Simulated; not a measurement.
# Rb4Mn2Na2O7, PBE: a self-consistent calculation at fixed positions

Program: an electronic-structure code (development build), plane waves with its own PAW datasets. The cell is a crystal's, with a point defect. It was generated, and needn't be a real material.

## Input

Lengths are in Å, energies in eV and positions fractional. Keys for the starting density, mixing and convergence are left out.

```yaml
crystal:
  lattice:
    - [5.923459, -0.205061, -0.068871]
    - [-0.20764, 5.926216, -0.002875]
    - [-0.401398, 0.006872, 7.986174]
  atoms:
    - { symbol: Rb, position: [0.296663, 0.247777, 0.498104] }
    - { symbol: Rb, position: [0.708541, 0.76038, 0.497747] }
    - { symbol: Rb, position: [0.847827, 0.257809, 0.821173] }
    - { symbol: Rb, position: [0.142914, 0.738389, 0.177319] }
    - { symbol: Mn, position: [0.77836, 0.23729, 0.257252], spin: 4.5 }
    - { symbol: Mn, position: [0.207244, 0.754881, 0.742203], spin: 4.5 }
    - { symbol: Na, position: [0.356767, 0.251734, 0.02535] }
    - { symbol: Na, position: [0.637391, 0.741619, 0.975111] }
    - { symbol: O, position: [0.207075, 0.750535, 0.526641] }
    - { symbol: O, position: [0.048572, 0.24759, 0.171854] }
    - { symbol: O, position: [0.955088, 0.753051, 0.818534] }
    - { symbol: O, position: [0.648447, 0.020813, 0.175017] }
    - { symbol: O, position: [0.365844, 0.533031, 0.812924] }
    - { symbol: O, position: [0.353481, 0.983763, 0.825584] }
    - { symbol: O, position: [0.632794, 0.480081, 0.177549] }
kpoints:
  mp_grid: { grid: [3, 3, 3], shift: [0.5, 0.5, 0.0] }
magnetization:
  spin_polarized: true
scf:
  occupations: { method: fermi_dirac }
hamiltonian:
  pseudopotentials: { kind: paw }
  xc: pbe
total_charge: -1
basis:
  ecutwfc: 420
```

## Result

- Free energy: -27810.0840 eV per cell, -1854.0056 eV per atom (its zero depends on the PAW datasets)
- Energy extrapolated to zero smearing: -27810.0020 eV per cell
- Valence electrons: 127
- k-points at the start of the run: 14
- Spin: collinear
- Total spin moment of the cell: about 5.0 μB

Electrons near each atom are the smooth valence density's integral over a sphere (radii in Å: Rb 1.40, Mn 1.40, Na 1.40, O 0.95). The spheres may overlap, only waves up to 11 Å⁻¹ are summed, and the values aren't ionic charges. The spin moments are the program's own, from other spheres that don't overlap.

| Atom | Electrons | Spin moment, μB |
|---|---|---|
| Rb 1 | 7.50 | 0.00 |
| Rb 2 | 7.50 | -0.01 |
| Rb 3 | 7.48 | 0.00 |
| Rb 4 | 7.49 | 0.01 |
| Mn 5 | 16.40 | 1.77 |
| Mn 6 | 17.34 | 1.63 |
| Na 7 | 8.51 | 0.00 |
| Na 8 | 8.51 | 0.01 |
| O 9 | 5.67 | 0.06 |
| O 10 | 5.66 | 0.06 |
| O 11 | 5.75 | 0.06 |
| O 12 | 5.82 | 0.06 |
| O 13 | 5.67 | 0.07 |
| O 14 | 5.72 | 0.07 |
| O 15 | 5.63 | 0.06 |

Long-wave Fourier components of the smooth valence density, as its integral over the cell times exp(-iG·r), in electrons:

| h k l | d, Å | Re | Im |
|---|---|---|---|
| 0 0 1 | 7.981 | 16.1 | 0.94 |
| 0 1 0 | 5.915 | 0.88 | 5.87 |
| 1 0 0 | 5.902 | -1.84 | -5.17 |
| 1 0 -1 | 4.892 | -33.0 | 3.96 |
| 0 1 -1 | 4.757 | 28.9 | -5.03 |
| 0 1 1 | 4.747 | -30.6 | -6.11 |
| 1 0 1 | 4.611 | 20.7 | 6.11 |
| 1 -1 0 | 4.331 | -13.5 | -1.81 |
| 1 1 0 | 4.040 | 15.1 | 3.16 |
| 0 0 2 | 3.990 | -19.4 | -2.29 |
| 1 -1 -1 | 3.879 | -3.75 | 2.38 |
| 1 -1 1 | 3.739 | 11.3 | 0.08 |
| 1 1 -1 | 3.670 | -0.18 | -3.71 |
| 1 1 1 | 3.542 | -6.94 | -1.50 |

This state isn't known to be the ground state.
